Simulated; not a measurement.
# Sc2Pd2Si2Li5Te5, PBE: a self-consistent calculation at fixed positions

Program: an electronic-structure code (development build), plane waves with its own PAW datasets. The cell is a stack of two films. It was generated, and needn't be a real material.

## Input

Lengths are in Å, energies in eV and positions fractional. Keys for the starting density, mixing and convergence are left out.

```yaml
crystal:
  lattice:
    - [4.121371, -0.051008, -0.041717]
    - [-2.016511, -3.545342, 0.030735]
    - [-0.243328, -0.066521, 23.309449]
  atoms:
    - { symbol: Sc, position: [0.862807, 0.919414, 0.014123] }
    - { symbol: Pd, position: [0.13855, 0.569447, 0.233011] }
    - { symbol: Pd, position: [0.260997, 0.621687, 0.104217] }
    - { symbol: Sc, position: [0.866221, 0.923455, 0.162877] }
    - { symbol: Si, position: [0.58012, 0.328344, 0.246592] }
    - { symbol: Si, position: [0.482191, 0.264161, 0.076367] }
    - { symbol: Li, position: [0.294036, 0.102425, 0.414855] }
    - { symbol: Li, position: [0.858164, 0.489128, 0.53626] }
    - { symbol: Li, position: [0.661123, 0.835261, 0.687736] }
    - { symbol: Li, position: [0.230163, 0.163737, 0.820499] }
    - { symbol: Li, position: [0.938431, 0.464435, 0.949584] }
    - { symbol: Te, position: [0.947244, 0.508137, 0.319641] }
    - { symbol: Te, position: [0.526128, 0.807401, 0.471077] }
    - { symbol: Te, position: [0.193339, 0.12467, 0.608073] }
    - { symbol: Te, position: [0.874211, 0.503814, 0.756654] }
    - { symbol: Te, position: [0.645604, 0.85118, 0.896572] }
kpoints:
  mp_grid: { grid: [5, 5, 1], shift: [0.0, 0.5, 0.0] }
magnetization:
  spin_polarized: false
scf:
  occupations: { method: fermi_dirac }
  lower_state_search: "off"
hamiltonian:
  pseudopotentials: { kind: paw }
  xc: pbe
basis:
  ecutwfc: 420
```

## Result

- Free energy: -55416.1525 eV per cell, -3463.5095 eV per atom (its zero depends on the PAW datasets)
- Energy extrapolated to zero smearing: -55415.9824 eV per cell
- Valence electrons: 161
- k-points at the start of the run: 13
- Spin: not polarised

Electrons near each atom are the smooth valence density's integral over a sphere (radii in Å: Sc 1.40, Pd 1.40, Si 1.40, Li 1.40, Te 1.40). The spheres may overlap, only waves up to 11 Å⁻¹ are summed, and the values aren't ionic charges.

| Atom | Electrons |
|---|---|
| Sc 1 | 9.56 |
| Pd 2 | 18.15 |
| Pd 3 | 17.65 |
| Sc 4 | 9.61 |
| Si 5 | 4.35 |
| Si 6 | 3.75 |
| Li 7 | 2.87 |
| Li 8 | 2.69 |
| Li 9 | 2.73 |
| Li 10 | 2.67 |
| Li 11 | 2.96 |
| Te 12 | 14.73 |
| Te 13 | 14.16 |
| Te 14 | 13.99 |
| Te 15 | 14.10 |
| Te 16 | 14.21 |

Long-wave Fourier components of the smooth valence density, as its integral over the cell times exp(-iG·r), in electrons:

| h k l | d, Å | Re | Im |
|---|---|---|---|
| 0 0 1 | 23.305 | 12.3 | -20.9 |
| 0 0 2 | 11.653 | -9.59 | -13.5 |
| 0 0 3 | 7.769 | -11.5 | 4.83 |
| 0 0 4 | 5.826 | 3.42 | -2.09 |
| 0 0 5 | 4.661 | -12.8 | -4.48 |
| 0 0 6 | 3.884 | -20.4 | 17.2 |
| 1 0 0 | 3.607 | 20.0 | 0.05 |
| 1 0 -1 | 3.573 | 22.2 | 18.9 |
| 0 1 0 | 3.570 | -13.6 | 28.6 |
| 1 0 1 | 3.557 | -10.9 | -3.32 |
| 0 1 1 | 3.532 | 12.0 | 32.6 |
| 1 -1 0 | 3.531 | -13.0 | 19.2 |
| 0 1 -1 | 3.526 | -14.1 | -5.80 |
| 1 -1 -1 | 3.502 | -10.2 | -6.17 |

This state isn't known to be the ground state.
